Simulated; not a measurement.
# SmH2, a composed functional: a self-consistent calculation at fixed positions

Program: an electronic-structure code (development build), plane waves with its own PAW datasets. The cell is strained, with displaced atoms. It was generated, and needn't be a real material.

## Input

Lengths are in Å, energies in eV and positions fractional. Keys for the starting density, mixing and convergence are left out.

```yaml
crystal:
  lattice:
    - [0.006188, 2.694169, 2.692098]
    - [2.690657, 0.006451, 2.691835]
    - [2.690561, 2.69381, 0.006547]
  atoms:
    - { symbol: Sm, position: [0.00269, 0.994965, 0.994642], spin: 5.0 }
    - { symbol: H, position: [0.255755, 0.251573, 0.254528], spin: 0.0 }
    - { symbol: H, position: [0.750198, 0.738672, 0.760644], spin: 0.0 }
kpoints:
  mp_grid: { grid: [4, 4, 4], shift: [0, 0, 0] }
magnetization:
  spin_polarized: true
scf:
  occupations: { method: fermi_dirac, width: 0.0827 }
hamiltonian:
  pseudopotentials: { kind: paw }
  xc: { preset: r2scan0, exx: 0.079 }
basis:
  ecutwfc: 500
```

## Result

The hybrid ran on the mesh above. Its free energy and density were then corrected to a 6×6×6 mesh, by adding the change that an r2SCAN run showed between the two meshes.

- Free energy: -8291.3950 eV per cell, -2763.7983 eV per atom (its zero depends on the PAW datasets)
- Valence electrons: 18
- k-points at the start of the run: 36
- Spin: collinear
- Total spin moment of the cell: about 5.9 μB

Electrons near each atom are the smooth valence density's integral over a sphere (radii in Å: Sm 1.40, H 0.66). The spheres may overlap, only waves up to 11 Å⁻¹ are summed, and the values aren't ionic charges. The spin moments are the program's own, from other spheres that don't overlap.

| Atom | Electrons | Spin moment, μB |
|---|---|---|
| Sm 1 | 13.70 | 5.31 |
| H 2 | 0.70 | 0.00 |
| H 3 | 0.70 | 0.00 |

Long-wave Fourier components of the smooth valence density, as the integral over the cell of the density times exp(-iG·r), in electrons:

| h k l | d, Å | Re | Im |
|---|---|---|---|
| 1 1 1 | 3.112 | 9.06 | 0.43 |
| 1 0 0 | 3.103 | 8.95 | -0.15 |
| 0 1 0 | 3.102 | 8.91 | 0.28 |
| 0 0 1 | 3.102 | 9.01 | 0.30 |
| 1 0 1 | 2.691 | 6.34 | 0.23 |
| 1 1 0 | 2.689 | 6.33 | 0.10 |
| 0 1 1 | 2.688 | 6.32 | 0.54 |
| 2 1 1 | 1.904 | 5.66 | 0.10 |
| 1 1 2 | 1.904 | 5.64 | 0.31 |
| 1 2 1 | 1.903 | 5.65 | 0.37 |
| 0 1 -1 | 1.899 | 5.64 | 0.06 |
| 1 -1 0 | 1.899 | 5.64 | -0.28 |
| 1 0 -1 | 1.899 | 5.63 | -0.21 |
| 2 1 2 | 1.625 | 3.26 | 0.21 |

This state isn't known to be the ground state. The atoms' spin moments are those before the correction to the finer mesh. A hybrid can settle in a wrong state on a partly filled d or f shell, so these values are doubtful.
